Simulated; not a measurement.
# TbRh2Si2, PBE: a self-consistent calculation at fixed positions

Program: an electronic-structure code (development build), plane waves with its own PAW datasets. The cell is strained, with displaced atoms. It was generated, and needn't be a real material.

## Input

Lengths are in Å, energies in eV and positions fractional. Keys for the starting density, mixing and convergence are left out.

```yaml
crystal:
  lattice:
    - [0.073062, 3.948513, -0.066794]
    - [4.024451, 0.073062, -0.037389]
    - [2.094913, 2.093244, -4.925045]
  atoms:
    - { symbol: Tb, position: [0.007147, 0.047886, 0.004354] }
    - { symbol: Rh, position: [0.767378, 0.226799, 0.51706] }
    - { symbol: Rh, position: [0.223046, 0.768271, 0.487477] }
    - { symbol: Si, position: [0.415674, 0.388405, 0.246534] }
    - { symbol: Si, position: [0.614563, 0.627948, 0.731979] }
kpoints:
  mp_grid: { grid: [5, 5, 4], shift: [0.5, 0.5, 0.5] }
magnetization:
  spin_polarized: false
scf:
  occupations: { method: methfessel_paxton, width: 0.0214 }
  lower_state_search: "off"
hamiltonian:
  pseudopotentials: { kind: paw }
  xc: pbe
basis:
  ecutwfc: 420
```

## Result

- Free energy: -24019.9256 eV per cell, -4803.9851 eV per atom (its zero depends on the PAW datasets)
- Energy extrapolated to zero smearing: -24019.9256 eV per cell
- Valence electrons: 61
- k-points at the start of the run: 50
- Spin: not polarised

Electrons near each atom are the smooth valence density's integral over a sphere (radii in Å: Tb 1.40, Rh 1.40, Si 1.40). The spheres may overlap, only waves up to 11 Å⁻¹ are summed, and the values aren't ionic charges.

| Atom | Electrons |
|---|---|
| Tb 1 | 16.97 |
| Rh 2 | 16.83 |
| Rh 3 | 16.83 |
| Si 4 | 4.01 |
| Si 5 | 4.28 |

Long-wave Fourier components of the smooth valence density, as its integral over the cell times exp(-iG·r), in electrons:

| h k l | d, Å | Re | Im |
|---|---|---|---|
| 0 0 1 | 4.870 | -13.0 | -0.03 |
| 0 1 1 | 3.741 | 9.53 | -4.44 |
| 1 0 1 | 3.700 | 5.72 | -1.01 |
| 0 1 0 | 3.694 | 13.5 | -3.83 |
| 1 0 0 | 3.615 | 13.9 | -0.22 |
| 1 1 1 | 2.869 | -8.24 | -4.92 |
| 1 -1 0 | 2.767 | -7.04 | 2.38 |
| 1 0 2 | 2.549 | 17.0 | -0.96 |
| 0 1 2 | 2.549 | 9.42 | -3.45 |
| 1 1 2 | 2.513 | 26.5 | -3.56 |
| 0 1 -1 | 2.505 | 6.40 | -2.92 |
| 1 0 -1 | 2.467 | 9.62 | -0.31 |
| 0 0 2 | 2.435 | 25.6 | -1.17 |
| 1 1 0 | 2.433 | 26.6 | -2.47 |

This state isn't known to be the ground state.
